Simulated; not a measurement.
# Tl2Ca4Cl2O6Co, a composed functional: a self-consistent calculation at fixed positions

Program: an electronic-structure code (development build), plane waves with its own PAW datasets. The cell is a crystal's, with a point defect. It was generated, and needn't be a real material.

## Input

Lengths are in Å, energies in eV and positions fractional. Keys for the starting density, mixing and convergence are left out.

```yaml
crystal:
  lattice:
    - [4.049453, 0.019662, -0.007521]
    - [-2.007698, 3.496541, -0.01447]
    - [-0.036082, -0.100988, 18.639542]
  atoms:
    - { symbol: Tl, position: [0.702387, 0.280759, 0.752336] }
    - { symbol: Tl, position: [0.262379, 0.600753, 0.255652] }
    - { symbol: Ca, position: [0.334408, 0.672169, 0.595692] }
    - { symbol: Ca, position: [0.639591, 0.349023, 0.106416] }
    - { symbol: Ca, position: [0.36147, 0.646356, 0.886276] }
    - { symbol: Ca, position: [0.746511, 0.351928, 0.406082] }
    - { symbol: Cl, position: [0.98787, 0.953247, 0.505331] }
    - { symbol: Cl, position: [0.085832, 0.045204, 0.99946] }
    - { symbol: O, position: [0.652913, 0.269353, 0.640653] }
    - { symbol: O, position: [0.249552, 0.685763, 0.136468] }
    - { symbol: O, position: [0.724708, 0.350755, 0.870253] }
    - { symbol: O, position: [0.43729, 0.700994, 0.349986] }
    - { symbol: O, position: [0.389432, 0.721736, 0.750087] }
    - { symbol: O, position: [0.697453, 0.274487, 0.257386] }
    - { symbol: Co, position: [0.001751, 0.988556, 0.677505] }
kpoints:
  mp_grid: { grid: [5, 5, 1], shift: [0.5, 0.5, 0.0] }
magnetization:
  spin_polarized: false
scf:
  occupations: { method: fermi_dirac }
  lower_state_search: "off"
hamiltonian:
  pseudopotentials: { kind: paw }
  xc:
    exchange: { pbe: { weight: 1.0, kappa: 1.212, mu: 0.2577 } }
    correlation: pbe
basis:
  ecutwfc: 420
```

## Result

- Free energy: -41124.9135 eV per cell, -2741.6609 eV per atom (its zero depends on the PAW datasets)
- Energy extrapolated to zero smearing: -41124.8144 eV per cell
- Valence electrons: 133
- k-points at the start of the run: 13
- Spin: not polarised

Electrons near each atom are the smooth valence density's integral over a sphere (radii in Å: Tl 1.40, Ca 1.40, Cl 1.28, O 0.95, Co 1.39). The spheres may overlap, only waves up to 11 Å⁻¹ are summed, and the values aren't ionic charges.

| Atom | Electrons |
|---|---|
| Tl 1 | 11.69 |
| Tl 2 | 11.74 |
| Ca 3 | 8.60 |
| Ca 4 | 8.46 |
| Ca 5 | 8.48 |
| Ca 6 | 8.37 |
| Cl 7 | 6.31 |
| Cl 8 | 6.27 |
| O 9 | 5.63 |
| O 10 | 5.60 |
| O 11 | 5.63 |
| O 12 | 5.72 |
| O 13 | 5.64 |
| O 14 | 5.63 |
| Co 15 | 16.42 |

Long-wave Fourier components of the smooth valence density, as its integral over the cell times exp(-iG·r), in electrons:

| h k l | d, Å | Re | Im |
|---|---|---|---|
| 0 0 1 | 18.639 | -8.26 | 15.4 |
| 0 0 2 | 9.319 | -26.7 | -11.7 |
| 0 0 3 | 6.213 | 13.8 | -1.62 |
| 0 0 4 | 4.660 | -8.13 | 9.48 |
| 0 0 5 | 3.728 | -15.4 | -8.85 |
| 1 0 0 | 3.521 | -6.48 | 2.15 |
| 0 1 0 | 3.506 | -9.18 | -1.28 |
| 1 -1 0 | 3.492 | -19.6 | 3.48 |
| 1 0 -1 | 3.466 | 0.73 | -11.8 |
| 1 0 1 | 3.455 | -12.6 | 3.39 |
| 0 1 -1 | 3.452 | -11.2 | -20.2 |
| 0 1 1 | 3.439 | -4.54 | 14.1 |
| 1 -1 1 | 3.434 | -1.53 | 7.62 |
| 1 -1 -1 | 3.431 | -6.50 | -14.0 |

This state isn't known to be the ground state.
